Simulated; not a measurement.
# Mn10Ag2N2Au4, PBE: a self-consistent calculation at fixed positions

Program: an electronic-structure code (development build), plane waves with its own PAW datasets. The cell is a stack of two films. It was generated, and needn't be a real material.

## Input

Lengths are in Å, energies in eV and positions fractional. Keys for the starting density, mixing and convergence are left out.

```yaml
crystal:
  lattice:
    - [3.760188, -0.014738, 0.063188]
    - [-0.017441, 4.366431, -0.02342]
    - [0.30527, -0.095611, 17.688544]
  atoms:
    - { symbol: Mn, position: [0.319537, 0.834878, 0.054132] }
    - { symbol: Mn, position: [0.250557, 0.79986, 0.305158] }
    - { symbol: Mn, position: [0.744385, 0.811016, 0.179246] }
    - { symbol: Mn, position: [0.816785, 0.779145, 0.42225] }
    - { symbol: Mn, position: [0.776753, 0.286596, 0.055848] }
    - { symbol: Mn, position: [0.762501, 0.278362, 0.3024] }
    - { symbol: Ag, position: [0.251738, 0.293072, 0.179668] }
    - { symbol: Ag, position: [0.276098, 0.280514, 0.423472] }
    - { symbol: "N", position: [0.791075, 0.819837, 0.057943] }
    - { symbol: "N", position: [0.758661, 0.836052, 0.30838] }
    - { symbol: Au, position: [0.21565, 0.428573, 0.552665] }
    - { symbol: Au, position: [0.246435, 0.879179, 0.678803] }
    - { symbol: Au, position: [0.184827, 0.411965, 0.800765] }
    - { symbol: Au, position: [0.240206, 0.861899, 0.914187] }
    - { symbol: Mn, position: [0.754803, 0.880233, 0.560148] }
    - { symbol: Mn, position: [0.77717, 0.337895, 0.681573] }
    - { symbol: Mn, position: [0.722284, 0.881631, 0.79648] }
    - { symbol: Mn, position: [0.727703, 0.378434, 0.919093] }
kpoints:
  mp_grid: { grid: [5, 4, 1], shift: [0.0, 0.0, 0.0] }
magnetization:
  spin_polarized: false
scf:
  occupations: { method: fermi_dirac }
  lower_state_search: "off"
hamiltonian:
  pseudopotentials: { kind: paw }
  xc: pbe
basis:
  ecutwfc: 420
```

## Result

- Free energy: -107519.6652 eV per cell, -5973.3147 eV per atom (its zero depends on the PAW datasets)
- Energy extrapolated to zero smearing: -107518.9194 eV per cell
- Valence electrons: 274
- k-points at the start of the run: 11
- Spin: not polarised

Electrons near each atom are the smooth valence density's integral over a sphere (radii in Å: Mn 1.40, Ag 1.40, N 1.02, Au 1.40). The spheres may overlap, only waves up to 11 Å⁻¹ are summed, and the values aren't ionic charges.

| Atom | Electrons |
|---|---|
| Mn 1 | 15.05 |
| Mn 2 | 14.93 |
| Mn 3 | 14.21 |
| Mn 4 | 14.31 |
| Mn 5 | 14.34 |
| Mn 6 | 14.40 |
| Ag 7 | 18.06 |
| Ag 8 | 18.22 |
| N 9 | 4.91 |
| N 10 | 4.98 |
| Au 11 | 17.89 |
| Au 12 | 17.82 |
| Au 13 | 17.85 |
| Au 14 | 17.84 |
| Mn 15 | 14.14 |
| Mn 16 | 14.12 |
| Mn 17 | 14.15 |
| Mn 18 | 14.11 |

Long-wave Fourier components of the smooth valence density, as its integral over the cell times exp(-iG·r), in electrons:

| h k l | d, Å | Re | Im |
|---|---|---|---|
| 0 0 1 | 17.680 | -1.02 | 0.35 |
| 0 0 2 | 8.840 | -8.68 | 2.14 |
| 0 0 3 | 5.893 | -0.23 | -3.33 |
| 0 0 4 | 4.420 | -9.84 | -5.51 |
| 0 1 0 | 4.366 | 5.87 | 4.02 |
| 0 1 -1 | 4.249 | 9.57 | 7.75 |
| 0 1 1 | 4.228 | 2.05 | -2.71 |
| 0 1 -2 | 3.931 | -1.36 | 6.45 |
| 0 1 2 | 3.898 | -5.41 | -2.88 |
| 1 0 0 | 3.759 | 9.19 | -5.56 |
| 1 0 1 | 3.702 | -2.81 | 10.9 |
| 1 0 -1 | 3.651 | -13.6 | 0.78 |
| 0 0 5 | 3.536 | -3.25 | -1.13 |
| 0 1 -3 | 3.526 | 18.9 | 9.26 |

This state isn't known to be the ground state.
